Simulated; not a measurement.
# LuSe, PBE: a self-consistent calculation at fixed positions

Program: an electronic-structure code (development build), plane waves with its own PAW datasets. The cell is a known structure type with other elements put in, at an estimated volume. It was generated, and needn't be a real material.

## Input

Lengths are in Å, energies in eV and positions fractional. Keys for the starting density, mixing and convergence are left out.

```yaml
crystal:
  lattice:
    - [0.0, 2.822618, 2.822618]
    - [2.822618, 0.0, 2.822618]
    - [2.822618, 2.822618, 0.0]
  atoms:
    - { symbol: Lu, position: [0.0, 0.0, 0.0] }
    - { symbol: Se, position: [0.5, 0.5, 0.5] }
kpoints:
  mp_grid: { grid: [6, 6, 6], shift: [0.0, 0.0, 0.0] }
magnetization:
  spin_polarized: false
scf:
  occupations: { method: fermi_dirac, width: 0.0554 }
  lower_state_search: "off"
hamiltonian:
  pseudopotentials: { kind: paw }
  xc: pbe
basis:
  ecutwfc: 420
```

## Result

- Free energy: -20204.5694 eV per cell, -10102.2847 eV per atom (its zero depends on the PAW datasets)
- Energy extrapolated to zero smearing: -20204.5668 eV per cell
- Valence electrons: 41
- k-points at the start of the run: 16
- Spin: not polarised

Electrons near each atom are the smooth valence density's integral over a sphere (radii in Å: Lu 1.40, Se 1.40). The spheres may overlap, only waves up to 11 Å⁻¹ are summed, and the values aren't ionic charges.

| Atom | Electrons |
|---|---|
| Lu 1 | 22.91 |
| Se 2 | 15.22 |

Long-wave Fourier components of the smooth valence density, as its integral over the cell times exp(-iG·r), in electrons:

| h k l | d, Å | Re | Im |
|---|---|---|---|
| 0 1 0 | 3.259 | 6.49 | 0.00 |
| 1 0 0 | 3.259 | 6.49 | 0.00 |
| 0 0 1 | 3.259 | 6.49 | 0.00 |
| 1 1 1 | 3.259 | 6.49 | 0.00 |
| 0 1 1 | 2.823 | 27.0 | 0.00 |
| 1 0 1 | 2.823 | 27.0 | 0.00 |
| 1 1 0 | 2.823 | 27.0 | 0.00 |
| 1 -1 0 | 1.996 | 20.3 | 0.00 |
| 0 1 -1 | 1.996 | 20.3 | 0.00 |
| 1 0 -1 | 1.996 | 20.3 | 0.00 |
| 1 1 2 | 1.996 | 20.3 | 0.00 |
| 1 2 1 | 1.996 | 20.3 | 0.00 |
| 2 1 1 | 1.996 | 20.3 | 0.00 |
| 1 -1 1 | 1.702 | 3.89 | 0.00 |

This state isn't known to be the ground state.
